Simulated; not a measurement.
# Mg4Na4Sb4Be, PBEsol: a self-consistent calculation at fixed positions

Program: an electronic-structure code (development build), plane waves with its own PAW datasets. The cell is a crystal's, with a point defect. It was generated, and needn't be a real material.

## Input

Lengths are in Å, energies in eV and positions fractional. Keys for the starting density, mixing and convergence are left out.

```yaml
crystal:
  lattice:
    - [4.489111, -0.022928, -7.654852]
    - [0.026197, 4.760145, 0.029918]
    - [5.04289, 0.075321, 7.99212]
  atoms:
    - { symbol: Mg, position: [0.994979, 0.987095, 0.998474] }
    - { symbol: Mg, position: [0.503382, 0.01021, 0.498002] }
    - { symbol: Mg, position: [0.253061, 0.515639, 0.250702] }
    - { symbol: Mg, position: [0.743467, 0.503115, 0.744646] }
    - { symbol: Na, position: [0.428826, 0.000891, 0.063818] }
    - { symbol: Na, position: [0.935927, 0.999516, 0.5716] }
    - { symbol: Na, position: [0.318823, 0.498337, 0.679836] }
    - { symbol: Na, position: [0.816307, 0.487853, 0.166974] }
    - { symbol: Sb, position: [0.139801, 0.989504, 0.361757] }
    - { symbol: Sb, position: [0.644113, 0.002781, 0.862863] }
    - { symbol: Sb, position: [0.105347, 0.497283, 0.886105] }
    - { symbol: Sb, position: [0.606658, 0.500474, 0.38708] }
    - { symbol: Be, position: [0.213552, 0.150632, 0.798323] }
kpoints:
  mp_grid: { grid: [3, 4, 2], shift: [0.5, 0.5, 0.0] }
magnetization:
  spin_polarized: false
scf:
  occupations: { method: fermi_dirac }
  lower_state_search: "off"
hamiltonian:
  pseudopotentials: { kind: paw }
  xc: pbesol
basis:
  ecutwfc: 420
```

## Result

- Free energy: -39276.5160 eV per cell, -3021.2705 eV per atom (its zero depends on the PAW datasets)
- Energy extrapolated to zero smearing: -39276.4710 eV per cell
- Valence electrons: 138
- k-points at the start of the run: 12
- Spin: not polarised

Electrons near each atom are the smooth valence density's integral over a sphere (radii in Å: Mg 1.40, Na 1.40, Sb 1.40, Be 1.31). The spheres may overlap, only waves up to 11 Å⁻¹ are summed, and the values aren't ionic charges.

| Atom | Electrons |
|---|---|
| Mg 1 | 8.90 |
| Mg 2 | 8.87 |
| Mg 3 | 8.88 |
| Mg 4 | 8.87 |
| Na 5 | 8.27 |
| Na 6 | 8.26 |
| Na 7 | 8.27 |
| Na 8 | 8.18 |
| Sb 9 | 13.15 |
| Sb 10 | 13.17 |
| Sb 11 | 13.27 |
| Sb 12 | 13.19 |
| Be 13 | 1.67 |

Long-wave Fourier components of the smooth valence density, as its integral over the cell times exp(-iG·r), in electrons:

| h k l | d, Å | Re | Im |
|---|---|---|---|
| 0 0 1 | 8.392 | 0.87 | 2.30 |
| 1 0 0 | 7.881 | 0.20 | -1.16 |
| 1 0 -1 | 7.808 | 24.5 | -0.35 |
| 0 1 0 | 4.760 | 0.86 | -0.15 |
| 1 0 1 | 4.757 | 1.19 | 2.38 |
| 1 0 -2 | 4.709 | -1.50 | 2.59 |
| 2 0 -1 | 4.437 | -1.95 | 2.74 |
| 0 0 2 | 4.196 | 0.09 | 21.7 |
| 0 1 1 | 4.168 | 2.13 | 0.41 |
| 0 1 -1 | 4.113 | -1.58 | -0.71 |
| 1 -1 -1 | 4.086 | -0.72 | 18.3 |
| 1 1 0 | 4.079 | 1.87 | 0.77 |
| 1 -1 0 | 4.070 | 0.26 | -1.68 |
| 1 1 -1 | 4.043 | -1.95 | 22.6 |

This state isn't known to be the ground state.
